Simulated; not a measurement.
# CuCl3Cs, LDA +U: a self-consistent calculation at fixed positions

Program: an electronic-structure code (development build), plane waves with its own PAW datasets. The cell is a known structure type with other elements put in, at an estimated volume. It was generated, and needn't be a real material.

## Input

Lengths are in Å, energies in eV and positions fractional. Keys for the starting density, mixing and convergence are left out.

```yaml
crystal:
  lattice:
    - [4.86490744, 0.0, 0.0]
    - [0.0, 4.86490744, 0.0]
    - [0.0, 0.0, 4.86490744]
  atoms:
    - { symbol: Cu, position: [0.0, 0.0, 0.0], spin: 1.0 }
    - { symbol: Cl, position: [0.5, 0.0, 0.0] }
    - { symbol: Cl, position: [0.0, 0.5, 0.0] }
    - { symbol: Cl, position: [0.0, 0.0, 0.5] }
    - { symbol: Cs, position: [0.5, 0.5, 0.5] }
kpoints:
  mp_grid: { grid: [4, 4, 4], shift: [0.0, 0.0, 0.0] }
magnetization:
  spin_polarized: true
scf:
  occupations: { method: fermi_dirac }
hamiltonian:
  pseudopotentials: { kind: paw }
  xc: lda
  hubbard:
    projectors: all-electron-ortho-atomic
    sites: [{ species: Cu, l: d, u_eff: 4.91 }]
basis:
  ecutwfc: 420
```

## Result

- Free energy: -15197.6938 eV per cell, -3039.5388 eV per atom (its zero depends on the PAW datasets)
- Energy extrapolated to zero smearing: -15197.6454 eV per cell
- Valence electrons: 49
- k-points at the start of the run: 10
- Spin: collinear, with every site's spin moment under 0.01 μB

Electrons near each atom are the smooth valence density's integral over a sphere (radii in Å: Cu 1.40, Cl 1.28, Cs 1.40). The spheres may overlap, only waves up to 11 Å⁻¹ are summed, and the values aren't ionic charges.

| Atom | Electrons |
|---|---|
| Cu 1 | 18.42 |
| Cl 2 | 6.17 |
| Cl 3 | 6.17 |
| Cl 4 | 6.17 |
| Cs 5 | 6.72 |

Eigenvalues of the Hubbard occupation matrices (spin up; spin down):

- Cu 1 3d: 0.92 0.92 1.00 1.00 1.00; 0.92 0.92 1.00 1.00 1.00

Long-wave Fourier components of the smooth valence density, as the integral over the cell of the density times exp(-iG·r), in electrons:

| h k l | d, Å | Re | Im |
|---|---|---|---|
| 0 0 1 | 4.865 | 16.5 | 0.00 |
| 0 1 0 | 4.865 | 16.5 | 0.00 |
| 1 0 0 | 4.865 | 16.5 | 0.00 |
| 0 1 1 | 3.440 | 15.0 | 0.00 |
| 0 1 -1 | 3.440 | 15.0 | 0.00 |
| 1 0 1 | 3.440 | 15.0 | 0.00 |
| 1 0 -1 | 3.440 | 15.0 | 0.00 |
| 1 1 0 | 3.440 | 15.0 | 0.00 |
| 1 -1 0 | 3.440 | 15.0 | 0.00 |
| 1 1 1 | 2.809 | 2.07 | 0.00 |
| 1 1 -1 | 2.809 | 2.07 | 0.00 |
| 1 -1 1 | 2.809 | 2.07 | 0.00 |
| 1 -1 -1 | 2.809 | 2.07 | 0.00 |
| 0 0 2 | 2.433 | 21.9 | 0.00 |

This state isn't known to be the ground state.
